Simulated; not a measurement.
# Ta2S4Sn2, revPBE with spin-orbit coupling: a self-consistent calculation at fixed positions

Program: an electronic-structure code (development build), plane waves with its own PAW datasets. The cell is strained, with displaced atoms. It was generated, and needn't be a real material.

## Input

Lengths are in Å, energies in eV and positions fractional. Keys for the starting density, mixing and convergence are left out.

```yaml
crystal:
  lattice:
    - [1.669977, 2.81355, -0.016561]
    - [-1.656799, 2.805941, 0.022282]
    - [-0.20486, 0.017423, 16.847669]
  atoms:
    - { symbol: Ta, position: [0.334888, 0.341577, 0.242757] }
    - { symbol: Ta, position: [0.702693, 0.656318, 0.750561] }
    - { symbol: S, position: [0.003896, 0.976957, 0.163294] }
    - { symbol: S, position: [0.954146, 0.946848, 0.65481] }
    - { symbol: S, position: [0.003179, 0.97744, 0.335468] }
    - { symbol: S, position: [0.023897, 0.000873, 0.843496] }
    - { symbol: Sn, position: [0.982423, 0.972876, 0.001899] }
    - { symbol: Sn, position: [0.998227, 0.938829, 0.505878] }
kpoints:
  mp_grid: { grid: [6, 6, 1], shift: [0.0, 0.5, 0.0] }
magnetization:
  noncollinear: true
  spin_orbit: true
scf:
  occupations: { method: cold, width: 0.0488 }
hamiltonian:
  pseudopotentials: { kind: paw_fr }
  xc: revpbe
basis:
  ecutwfc: 420
```

## Result

- Free energy: -35615.3916 eV per cell, -4451.9240 eV per atom (its zero depends on the PAW datasets)
- Energy extrapolated to zero smearing: -35615.3914 eV per cell
- Valence electrons: 78
- k-points at the start of the run: 18
- Spin: spinor wavefunctions, with every site's spin moment under 0.01 μB

Electrons near each atom are the smooth valence density's integral over a sphere (radii in Å: Ta 1.40, S 1.32, Sn 1.40). The spheres may overlap, only waves up to 11 Å⁻¹ are summed, and the values aren't ionic charges.

| Atom | Electrons |
|---|---|
| Ta 1 | 11.71 |
| Ta 2 | 11.47 |
| S 3 | 5.85 |
| S 4 | 5.67 |
| S 5 | 5.57 |
| S 6 | 5.59 |
| Sn 7 | 12.15 |
| Sn 8 | 12.17 |

Long-wave Fourier components of the smooth valence density, as the integral over the cell of the density times exp(-iG·r), in electrons:

| h k l | d, Å | Re | Im |
|---|---|---|---|
| 0 0 1 | 16.844 | 0.62 | 0.02 |
| 0 0 2 | 8.422 | -6.99 | -2.30 |
| 0 0 3 | 5.615 | -1.47 | 2.24 |
| 0 0 4 | 4.211 | 28.1 | -0.71 |
| 0 0 5 | 3.369 | 2.02 | 0.77 |
| 1 0 0 | 2.868 | 20.1 | 1.71 |
| 0 1 0 | 2.856 | 17.5 | 5.62 |
| 1 0 -1 | 2.837 | 11.4 | -1.30 |
| 0 1 1 | 2.826 | -9.98 | -2.34 |
| 1 0 1 | 2.818 | -11.6 | 1.21 |
| 1 1 0 | 2.810 | 16.6 | 7.42 |
| 0 0 6 | 2.807 | 12.4 | -3.50 |
| 0 1 -1 | 2.806 | 10.6 | -2.10 |
| 1 1 1 | 2.772 | 9.85 | -2.96 |

This state isn't known to be the ground state.
